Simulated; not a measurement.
# S6Zr2Se, r2SCAN: a self-consistent calculation at fixed positions

Program: an electronic-structure code (development build), plane waves with its own PAW datasets. The cell is a crystal's, with a point defect. It was generated, and needn't be a real material.

## Input

Lengths are in Å, energies in eV and positions fractional. Keys for the starting density, mixing and convergence are left out.

```yaml
crystal:
  lattice:
    - [5.286405, -0.070197, 0.003072]
    - [-0.048917, 3.679471, -0.054892]
    - [-1.199971, -0.120412, 9.201839]
  atoms:
    - { symbol: S, position: [0.889303, 0.755148, 0.166284] }
    - { symbol: S, position: [0.112027, 0.249234, 0.832096] }
    - { symbol: S, position: [0.458812, 0.738683, 0.177238] }
    - { symbol: S, position: [0.549034, 0.240446, 0.826506] }
    - { symbol: Zr, position: [0.711102, 0.242893, 0.347355] }
    - { symbol: Zr, position: [0.288526, 0.748173, 0.66289] }
    - { symbol: S, position: [0.772549, 0.764166, 0.554066] }
    - { symbol: S, position: [0.230499, 0.240168, 0.443731] }
    - { symbol: Se, position: [0.089969, 0.236925, 0.087668] }
kpoints:
  mp_grid: { grid: [4, 5, 2], shift: [0.0, 0.5, 0.0] }
magnetization:
  spin_polarized: false
scf:
  occupations: { method: fermi_dirac }
  lower_state_search: "off"
hamiltonian:
  pseudopotentials: { kind: paw }
  xc: r2scan
total_charge: 2
basis:
  ecutwfc: 500
```

## Result

- Free energy: -19327.9808 eV per cell, -2147.5534 eV per atom (its zero depends on the PAW datasets)
- Energy extrapolated to zero smearing: -19327.9322 eV per cell
- Valence electrons: 74
- k-points at the start of the run: 22
- Spin: not polarised

Electrons near each atom are the smooth valence density's integral over a sphere (radii in Å: S 1.32, Zr 1.40, Se 1.40). The spheres may overlap, only waves up to 11 Å⁻¹ are summed, and the values aren't ionic charges.

| Atom | Electrons |
|---|---|
| S 1 | 5.44 |
| S 2 | 5.22 |
| S 3 | 5.22 |
| S 4 | 5.13 |
| Zr 5 | 9.72 |
| Zr 6 | 9.67 |
| S 7 | 5.26 |
| S 8 | 5.26 |
| Se 9 | 14.95 |

Long-wave Fourier components of the smooth valence density, as its integral over the cell times exp(-iG·r), in electrons:

| h k l | d, Å | Re | Im |
|---|---|---|---|
| 0 0 1 | 9.200 | 0.98 | -7.58 |
| 1 0 0 | 5.241 | 6.50 | -7.14 |
| 1 0 -1 | 4.830 | 0.39 | -0.51 |
| 0 0 2 | 4.600 | -3.19 | -11.0 |
| 1 0 1 | 4.320 | 18.9 | -11.8 |
| 1 0 -2 | 3.703 | 19.6 | 7.33 |
| 0 1 0 | 3.677 | 1.87 | -11.9 |
| 0 1 -1 | 3.450 | 8.79 | -9.01 |
| 0 1 1 | 3.380 | -8.18 | -9.93 |
| 1 0 2 | 3.255 | -3.67 | -10.5 |
| 0 0 3 | 3.067 | -2.39 | -12.0 |
| 1 -1 0 | 3.054 | 2.55 | 9.11 |
| 1 1 0 | 2.968 | -0.77 | -8.88 |
| 1 -1 -1 | 2.943 | 4.23 | 11.0 |

This state isn't known to be the ground state.
